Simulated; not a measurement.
# Rb4Cu12S8, PBE: a self-consistent calculation at fixed positions

Program: an electronic-structure code (development build), plane waves with its own PAW datasets. The cell is strained, with displaced atoms. It was generated, and needn't be a real material.

## Input

Lengths are in Å, energies in eV and positions fractional. Keys for the starting density, mixing and convergence are left out.

```yaml
crystal:
  lattice:
    - [-0.052682, 8.014254, 0.048161]
    - [7.572065, -2.053067, -0.103352]
    - [3.298529, 3.93867, -7.885444]
  atoms:
    - { symbol: Rb, position: [0.10249, 0.308873, 0.976982] }
    - { symbol: Rb, position: [0.562731, 0.260198, 0.972328] }
    - { symbol: Rb, position: [0.44648, 0.756727, 0.046887] }
    - { symbol: Rb, position: [0.891061, 0.741046, 0.018816] }
    - { symbol: Cu, position: [0.131379, 0.215518, 0.368751] }
    - { symbol: Cu, position: [0.631949, 0.151494, 0.369847] }
    - { symbol: Cu, position: [0.40402, 0.851718, 0.621913] }
    - { symbol: Cu, position: [0.88272, 0.807695, 0.653419] }
    - { symbol: Cu, position: [0.037863, 0.348734, 0.57161] }
    - { symbol: Cu, position: [0.576296, 0.383454, 0.564777] }
    - { symbol: Cu, position: [0.42893, 0.579618, 0.453768] }
    - { symbol: Cu, position: [0.958656, 0.639673, 0.429033] }
    - { symbol: Cu, position: [0.220784, 0.14238, 0.574024] }
    - { symbol: Cu, position: [0.710348, 0.117622, 0.602534] }
    - { symbol: Cu, position: [0.272712, 0.881102, 0.41202] }
    - { symbol: Cu, position: [0.72955, 0.84333, 0.40478] }
    - { symbol: S, position: [0.109438, 0.9707, 0.259979] }
    - { symbol: S, position: [0.625127, 0.962454, 0.252257] }
    - { symbol: S, position: [0.391974, 4.0e-06, 0.753922] }
    - { symbol: S, position: [0.92921, 0.072961, 0.750406] }
    - { symbol: S, position: [0.449184, 0.40156, 0.295093] }
    - { symbol: S, position: [0.892506, 0.38332, 0.333071] }
    - { symbol: S, position: [0.08357, 0.624644, 0.635293] }
    - { symbol: S, position: [0.542275, 0.593591, 0.688223] }
kpoints:
  mp_grid: { grid: [3, 3, 3], shift: [0.5, 0.0, 0.0] }
magnetization:
  spin_polarized: false
scf:
  occupations: { method: fermi_dirac }
  lower_state_search: "off"
hamiltonian:
  pseudopotentials: { kind: paw }
  xc: pbe
basis:
  ecutwfc: 420
```

## Result

- Free energy: -99795.3732 eV per cell, -4158.1406 eV per atom (its zero depends on the PAW datasets)
- Energy extrapolated to zero smearing: -99795.3704 eV per cell
- Valence electrons: 312
- k-points at the start of the run: 14
- Spin: not polarised

Electrons near each atom are the smooth valence density's integral over a sphere (radii in Å: Rb 1.40, Cu 1.40, S 1.32). The spheres may overlap, only waves up to 11 Å⁻¹ are summed, and the values aren't ionic charges.

| Atom | Electrons |
|---|---|
| Rb 1 | 7.46 |
| Rb 2 | 7.49 |
| Rb 3 | 7.50 |
| Rb 4 | 7.50 |
| Cu 5 | 18.67 |
| Cu 6 | 18.98 |
| Cu 7 | 19.12 |
| Cu 8 | 18.34 |
| Cu 9 | 18.92 |
| Cu 10 | 18.52 |
| Cu 11 | 18.51 |
| Cu 12 | 18.53 |
| Cu 13 | 18.85 |
| Cu 14 | 18.79 |
| Cu 15 | 18.82 |
| Cu 16 | 18.80 |
| S 17 | 5.38 |
| S 18 | 5.69 |
| S 19 | 5.85 |
| S 20 | 5.69 |
| S 21 | 5.39 |
| S 22 | 5.41 |
| S 23 | 5.50 |
| S 24 | 5.34 |

Long-wave Fourier components of the smooth valence density, as its integral over the cell times exp(-iG·r), in electrons:

| h k l | d, Å | Re | Im |
|---|---|---|---|
| 0 0 1 | 7.868 | -156 | 0.72 |
| 1 0 1 | 7.191 | -0.36 | 4.71 |
| 0 1 0 | 6.933 | 28.7 | -3.67 |
| 0 1 1 | 6.689 | -11.2 | 6.32 |
| 1 0 0 | 6.649 | -7.33 | 2.94 |
| 1 -1 0 | 6.269 | 0.45 | 5.72 |
| 1 -1 1 | 5.214 | 5.78 | -2.15 |
| 1 1 1 | 4.794 | 4.99 | 10.2 |
| 1 -1 -1 | 4.641 | 1.16 | -1.82 |
| 1 0 2 | 4.547 | -2.67 | -7.13 |
| 0 1 -1 | 4.404 | -9.21 | 1.88 |
| 0 1 2 | 4.219 | -31.4 | -5.26 |
| 1 1 2 | 4.155 | -10.4 | -14.2 |
| 1 0 -1 | 4.145 | 6.24 | 1.15 |

This state isn't known to be the ground state.
